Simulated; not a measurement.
# ZnAgNa2Sb2, r2SCAN0: a self-consistent calculation at fixed positions

Program: an electronic-structure code (development build), plane waves with its own PAW datasets. The cell is a crystal's, with a point defect. It was generated, and needn't be a real material.

## Input

Lengths are in Å, energies in eV and positions fractional. Keys for the starting density, mixing and convergence are left out.

```yaml
crystal:
  lattice:
    - [4.522791, -0.08574, -0.045578]
    - [-0.08574, 4.711793, -0.054163]
    - [-0.076887, -0.09137, 7.882231]
  atoms:
    - { symbol: Zn, position: [0.787072, 0.243695, 0.500064] }
    - { symbol: Ag, position: [0.264552, 0.783815, 0.483417] }
    - { symbol: Na, position: [0.251629, 0.271364, 0.135874] }
    - { symbol: Na, position: [0.775855, 0.762375, 0.857724] }
    - { symbol: Sb, position: [0.201197, 0.239794, 0.724682] }
    - { symbol: Sb, position: [0.776461, 0.738736, 0.274396] }
kpoints:
  mp_grid: { grid: [3, 2, 1], shift: [0, 0, 0] }
magnetization:
  spin_polarized: false
scf:
  occupations: { method: cold, width: 0.0421 }
hamiltonian:
  pseudopotentials: { kind: paw }
  xc: r2scan0
basis:
  ecutwfc: 500
```

## Result

The hybrid ran on the mesh above. Its free energy and density were then corrected to a 4×4×3 mesh, by adding the change that an r2SCAN run showed between the two meshes.

- Free energy: -26903.9535 eV per cell, -4483.9922 eV per atom (its zero depends on the PAW datasets)
- Valence electrons: 79
- k-points at the start of the run: 4
- Spin: not polarised

Electrons near each atom are the smooth valence density's integral over a sphere (radii in Å: Zn 1.40, Ag 1.40, Na 1.40, Sb 1.40). The spheres may overlap, only waves up to 11 Å⁻¹ are summed, and the values aren't ionic charges.

| Atom | Electrons |
|---|---|
| Zn 1 | 11.01 |
| Ag 2 | 18.04 |
| Na 3 | 8.18 |
| Na 4 | 8.19 |
| Sb 5 | 13.15 |
| Sb 6 | 13.08 |

Long-wave Fourier components of the smooth valence density, as its integral over the cell times exp(-iG·r), in electrons:

| h k l | d, Å | Re | Im |
|---|---|---|---|
| 0 0 1 | 7.879 | -22.4 | -1.58 |
| 0 1 0 | 4.708 | 3.25 | 5.43 |
| 1 0 0 | 4.520 | 7.51 | -5.64 |
| 0 1 -1 | 4.085 | -15.9 | -7.42 |
| 0 1 1 | 4.000 | 8.05 | -2.72 |
| 1 0 -1 | 3.956 | -9.13 | 2.54 |
| 0 0 2 | 3.940 | 0.85 | 2.84 |
| 1 0 1 | 3.886 | 7.09 | 7.68 |
| 1 -1 0 | 3.323 | 10.5 | 1.09 |
| 1 1 0 | 3.201 | -10.2 | -5.57 |
| 1 -1 1 | 3.064 | 23.4 | 0.93 |
| 1 -1 -1 | 3.060 | 30.1 | -2.11 |
| 0 1 -2 | 3.057 | 24.2 | 1.63 |
| 1 0 -2 | 3.000 | 12.2 | -5.40 |

This state isn't known to be the ground state.
